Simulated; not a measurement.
# CuF6Ni2K, a composed functional: a self-consistent calculation at fixed positions

Program: an electronic-structure code (development build), plane waves with its own PAW datasets. The cell is a known structure type with other elements put in, at an estimated volume. It was generated, and needn't be a real material.

## Input

Lengths are in Å, energies in eV and positions fractional. Keys for the starting density, mixing and convergence are left out.

```yaml
crystal:
  lattice:
    - [0.0, 3.87033325, 3.87033325]
    - [3.87033325, 0.0, 3.87033325]
    - [3.87033325, 3.87033325, 0.0]
  atoms:
    - { symbol: Cu, position: [0.0, 0.0, 0.0] }
    - { symbol: F, position: [0.7843, 0.2157, 0.2157] }
    - { symbol: F, position: [0.2157, 0.7843, 0.2157] }
    - { symbol: F, position: [0.2157, 0.7843, 0.7843] }
    - { symbol: F, position: [0.7843, 0.2157, 0.7843] }
    - { symbol: F, position: [0.2157, 0.2157, 0.7843] }
    - { symbol: F, position: [0.7843, 0.7843, 0.2157] }
    - { symbol: Ni, position: [0.25, 0.25, 0.25] }
    - { symbol: Ni, position: [0.75, 0.75, 0.75] }
    - { symbol: K, position: [0.5, 0.5, 0.5] }
kpoints:
  mp_grid: { grid: [4, 4, 4], shift: [0.0, 0.0, 0.0] }
magnetization:
  spin_polarized: false
scf:
  occupations: { method: methfessel_paxton, width: 0.038 }
  lower_state_search: "off"
hamiltonian:
  pseudopotentials: { kind: paw }
  xc: { exchange: { rpbe: 0.73, slater: 0.27 }, correlation: lda }
basis:
  ecutwfc: 420
```

## Result

- Free energy: -24736.8151 eV per cell, -2473.6815 eV per atom (its zero depends on the PAW datasets)
- Energy extrapolated to zero smearing: -24736.8139 eV per cell
- Valence electrons: 106
- k-points at the start of the run: 8
- Spin: not polarised

Electrons near each atom are the smooth valence density's integral over a sphere (radii in Å: Cu 1.40, F 0.96, Ni 1.38, K 1.40). The spheres may overlap, only waves up to 11 Å⁻¹ are summed, and the values aren't ionic charges.

| Atom | Electrons |
|---|---|
| Cu 1 | 23.74 |
| F 2 | 6.86 |
| F 3 | 6.86 |
| F 4 | 6.86 |
| F 5 | 6.86 |
| F 6 | 6.86 |
| F 7 | 6.86 |
| Ni 8 | 16.74 |
| Ni 9 | 16.74 |
| K 10 | 8.31 |

Long-wave Fourier components of the smooth valence density, as its integral over the cell times exp(-iG·r), in electrons:

| h k l | d, Å | Re | Im |
|---|---|---|---|
| 0 1 0 | 4.469 | 17.7 | 0.00 |
| 1 0 0 | 4.469 | 17.7 | 0.00 |
| 0 0 1 | 4.469 | 17.7 | 0.00 |
| 1 1 1 | 4.469 | 17.7 | 0.00 |
| 1 1 0 | 3.870 | 5.29 | 0.00 |
| 0 1 1 | 3.870 | 5.29 | 0.00 |
| 1 0 1 | 3.870 | 5.29 | 0.00 |
| 1 -1 0 | 2.737 | 35.9 | 0.00 |
| 0 1 -1 | 2.737 | 35.9 | 0.00 |
| 1 0 -1 | 2.737 | 35.9 | 0.00 |
| 1 2 1 | 2.737 | 35.9 | 0.00 |
| 2 1 1 | 2.737 | 35.9 | 0.00 |
| 1 1 2 | 2.737 | 35.9 | 0.00 |
| 0 2 1 | 2.334 | 7.08 | 0.00 |

This state isn't known to be the ground state.
